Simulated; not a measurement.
# Pb4Cl8, r2SCAN with spin-orbit coupling: a self-consistent calculation at fixed positions

Program: an electronic-structure code (development build), plane waves with its own PAW datasets. The cell is strained, with displaced atoms. It was generated, and needn't be a real material.

## Input

Lengths are in Å, energies in eV and positions fractional. Keys for the starting density, mixing and convergence are left out.

```yaml
crystal:
  lattice:
    - [8.803016, 0.289702, 0.021248]
    - [0.244081, 7.764577, -0.214205]
    - [0.010648, -0.127402, 4.534242]
  atoms:
    - { symbol: Pb, position: [0.094662, 0.271281, 0.264619] }
    - { symbol: Pb, position: [0.905138, 0.735695, 0.752519] }
    - { symbol: Pb, position: [0.590587, 0.227121, 0.755126] }
    - { symbol: Pb, position: [0.407815, 0.766607, 0.253118] }
    - { symbol: Cl, position: [0.067623, 0.856405, 0.249869] }
    - { symbol: Cl, position: [0.929786, 0.14236, 0.733311] }
    - { symbol: Cl, position: [0.568392, 0.639244, 0.742542] }
    - { symbol: Cl, position: [0.420569, 0.367868, 0.240223] }
    - { symbol: Cl, position: [0.828311, 0.475941, 0.254023] }
    - { symbol: Cl, position: [0.157803, 0.525085, 0.750412] }
    - { symbol: Cl, position: [0.331648, 0.016696, 0.750753] }
    - { symbol: Cl, position: [0.669638, 0.984707, 0.255635] }
kpoints:
  mp_grid: { grid: [2, 3, 4], shift: [0.5, 0.5, 0.5] }
magnetization:
  noncollinear: true
  spin_orbit: true
scf:
  occupations: { method: cold, width: 0.0625 }
hamiltonian:
  pseudopotentials: { kind: paw_fr }
  xc: r2scan
basis:
  ecutwfc: 500
```

## Result

- Free energy: -56230.4177 eV per cell, -4685.8681 eV per atom (its zero depends on the PAW datasets)
- Energy extrapolated to zero smearing: -56230.4177 eV per cell
- Valence electrons: 112
- k-points at the start of the run: 12
- Spin: spinor wavefunctions, with every site's spin moment under 0.01 μB

Electrons near each atom are the smooth valence density's integral over a sphere (radii in Å: Pb 1.40, Cl 1.28). The spheres may overlap, only waves up to 11 Å⁻¹ are summed, and the values aren't ionic charges.

| Atom | Electrons |
|---|---|
| Pb 1 | 11.77 |
| Pb 2 | 11.78 |
| Pb 3 | 11.76 |
| Pb 4 | 11.77 |
| Cl 5 | 6.23 |
| Cl 6 | 6.22 |
| Cl 7 | 6.23 |
| Cl 8 | 6.23 |
| Cl 9 | 6.20 |
| Cl 10 | 6.22 |
| Cl 11 | 6.20 |
| Cl 12 | 6.20 |

Long-wave Fourier components of the smooth valence density, as its integral over the cell times exp(-iG·r), in electrons:

| h k l | d, Å | Re | Im |
|---|---|---|---|
| 1 0 0 | 8.789 | 0.20 | -0.07 |
| 0 1 0 | 7.743 | -0.04 | 0.32 |
| 1 1 0 | 6.005 | -2.52 | 0.58 |
| 1 -1 0 | 5.633 | -2.48 | 0.71 |
| 0 0 1 | 4.529 | -1.38 | 0.01 |
| 2 0 0 | 4.395 | 18.0 | 0.29 |
| 1 0 1 | 4.038 | -13.6 | 0.15 |
| 1 0 -1 | 4.014 | 11.2 | -0.01 |
| 0 1 -1 | 4.008 | -0.04 | -0.43 |
| 2 1 0 | 3.933 | -20.7 | 0.71 |
| 0 2 0 | 3.872 | -20.9 | 0.00 |
| 0 1 1 | 3.817 | -0.51 | 1.42 |
| 2 -1 0 | 3.720 | 19.6 | -0.36 |
| 1 1 -1 | 3.684 | 17.8 | 2.16 |

This state isn't known to be the ground state.
